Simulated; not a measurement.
# Lu10Au2P4, r2SCAN: a self-consistent calculation at fixed positions

Program: an electronic-structure code (development build), plane waves with its own PAW datasets. The cell is a known structure type with other elements put in, at an estimated volume. It was generated, and needn't be a real material.

## Input

Lengths are in Å, energies in eV and positions fractional. Keys for the starting density, mixing and convergence are left out.

```yaml
crystal:
  lattice:
    - [5.119843, 0.0, 0.0]
    - [-2.559922, 4.433918, 0.0]
    - [0.0, 0.0, 17.169783]
  atoms:
    - { symbol: Lu, position: [0.3333, 0.6667, 0.5499] }
    - { symbol: Lu, position: [0.6666, 0.3333, 0.0499] }
    - { symbol: Lu, position: [0.3333, 0.6667, 0.9501] }
    - { symbol: Lu, position: [0.6667, 0.3334, 0.4501] }
    - { symbol: Lu, position: [0.0, 0.0, 0.1475] }
    - { symbol: Lu, position: [0.0, 0.0, 0.6475] }
    - { symbol: Lu, position: [0.0, 0.0, 0.3525] }
    - { symbol: Lu, position: [0.0, 0.0, 0.8525] }
    - { symbol: Lu, position: [0.3333, 0.6667, 0.75] }
    - { symbol: Lu, position: [0.6666, 0.3333, 0.25] }
    - { symbol: Au, position: [0.3333, 0.6667, 0.25] }
    - { symbol: Au, position: [0.6666, 0.3333, 0.75] }
    - { symbol: P, position: [0.3333, 0.6667, 0.378] }
    - { symbol: P, position: [0.6666, 0.3333, 0.878] }
    - { symbol: P, position: [0.3333, 0.6667, 0.122] }
    - { symbol: P, position: [0.6667, 0.3334, 0.622] }
kpoints:
  mp_grid: { grid: [4, 4, 1], shift: [0.0, 0.0, 0.0] }
magnetization:
  spin_polarized: false
scf:
  occupations: { method: fermi_dirac }
  lower_state_search: "off"
hamiltonian:
  pseudopotentials: { kind: paw }
  xc: r2scan
basis:
  ecutwfc: 500
```

## Result

- Free energy: -176806.3757 eV per cell, -11050.3985 eV per atom (its zero depends on the PAW datasets)
- Energy extrapolated to zero smearing: -176806.1716 eV per cell
- Valence electrons: 308
- k-points at the start of the run: 10
- Spin: not polarised

Electrons near each atom are the smooth valence density's integral over a sphere (radii in Å: Lu 1.40, Au 1.40, P 1.39). The spheres may overlap, only waves up to 11 Å⁻¹ are summed, and the values aren't ionic charges.

| Atom | Electrons |
|---|---|
| Lu 1 | 22.78 |
| Lu 2 | 22.78 |
| Lu 3 | 22.78 |
| Lu 4 | 22.78 |
| Lu 5 | 22.81 |
| Lu 6 | 22.81 |
| Lu 7 | 22.81 |
| Lu 8 | 22.81 |
| Lu 9 | 22.85 |
| Lu 10 | 22.85 |
| Au 11 | 18.32 |
| Au 12 | 18.32 |
| P 13 | 4.76 |
| P 14 | 4.76 |
| P 15 | 4.76 |
| P 16 | 4.76 |

Long-wave Fourier components of the smooth valence density, as its integral over the cell times exp(-iG·r), in electrons:

| h k l | d, Å | Re | Im |
|---|---|---|---|
| 0 0 2 | 8.585 | -32.1 | 0.00 |
| 0 1 0 | 4.434 | -0.64 | 0.01 |
| 1 -1 0 | 4.434 | -0.67 | -0.03 |
| 1 0 0 | 4.434 | -0.65 | -0.02 |
| 0 1 1 | 4.293 | -23.7 | 0.00 |
| 0 1 -1 | 4.293 | 23.7 | -0.01 |
| 1 -1 1 | 4.293 | -23.7 | -0.01 |
| 1 -1 -1 | 4.293 | 23.7 | 0.01 |
| 1 0 1 | 4.293 | 23.7 | 0.00 |
| 1 0 -1 | 4.293 | -23.7 | -0.01 |
| 0 0 4 | 4.292 | 14.9 | 0.00 |
| 0 1 2 | 3.939 | -20.0 | 0.00 |
| 0 1 -2 | 3.939 | -20.0 | 0.01 |
| 1 -1 2 | 3.939 | -20.0 | 0.00 |

This state isn't known to be the ground state.
